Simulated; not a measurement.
# Bi2Ba2Ag2, a composed functional: a self-consistent calculation at fixed positions

Program: an electronic-structure code (development build), plane waves with its own PAW datasets. The cell matches entry 1509219 of the Crystallography Open Database, at 0.989 times its volume per atom.

## Input

Lengths are in Å, energies in eV and positions fractional. Keys for the starting density, mixing and convergence are left out.

```yaml
crystal:
  lattice:
    - [2.467245, 4.27339, 0.0]
    - [-2.467245, 4.27339, 0.0]
    - [0.0, 0.0, 9.11182]
  atoms:
    - { symbol: Bi, position: [0.3333, 0.3334, 0.75] }
    - { symbol: Bi, position: [0.6666, 0.6667, 0.25] }
    - { symbol: Ba, position: [0.3333, 0.3334, 0.25] }
    - { symbol: Ba, position: [0.6666, 0.6667, 0.75] }
    - { symbol: Ag, position: [0.0, 0.0, 0.0] }
    - { symbol: Ag, position: [0.0, 0.0, 0.5] }
kpoints:
  mp_grid: { grid: [3, 3, 1], shift: [0, 0, 0] }
magnetization:
  spin_polarized: false
scf:
  occupations: { method: cold, width: 0.013 }
hamiltonian:
  pseudopotentials: { kind: paw }
  xc: { preset: r2scan0, exx: 0.096 }
basis:
  ecutwfc: 500
```

## Result

The hybrid ran on the mesh above. Its free energy and density were then corrected to a 4×4×2 mesh, by adding the change that an r2SCAN run showed between the two meshes.

- Free energy: -51953.7582 eV per cell, -8658.9597 eV per atom (its zero depends on the PAW datasets)
- Valence electrons: 88
- k-points at the start of the run: 4
- Spin: not polarised

Electrons near each atom are the smooth valence density's integral over a sphere (radii in Å: Bi 1.40, Ba 1.40, Ag 1.40). The spheres may overlap, only waves up to 11 Å⁻¹ are summed, and the values aren't ionic charges.

| Atom | Electrons |
|---|---|
| Bi 1 | 13.11 |
| Bi 2 | 13.11 |
| Ba 3 | 7.59 |
| Ba 4 | 7.59 |
| Ag 5 | 17.90 |
| Ag 6 | 17.90 |

Long-wave Fourier components of the smooth valence density, as its integral over the cell times exp(-iG·r), in electrons:

| h k l | d, Å | Re | Im |
|---|---|---|---|
| 0 0 2 | 4.556 | -2.88 | 0.00 |
| 0 1 0 | 4.273 | 14.5 | 0.01 |
| 1 0 0 | 4.273 | 14.5 | -0.01 |
| 1 1 0 | 4.273 | 14.5 | 0.00 |
| 0 1 1 | 3.869 | 8.72 | 0.00 |
| 0 1 -1 | 3.869 | -8.72 | 0.00 |
| 1 0 1 | 3.869 | 8.72 | 0.00 |
| 1 0 -1 | 3.869 | -8.72 | 0.00 |
| 1 1 1 | 3.869 | -8.78 | 0.00 |
| 1 1 -1 | 3.869 | 8.78 | 0.00 |
| 0 1 2 | 3.117 | 37.9 | 0.00 |
| 0 1 -2 | 3.117 | 37.9 | 0.00 |
| 1 0 2 | 3.117 | 37.9 | 0.00 |
| 1 0 -2 | 3.117 | 37.9 | 0.00 |

This state isn't known to be the ground state.
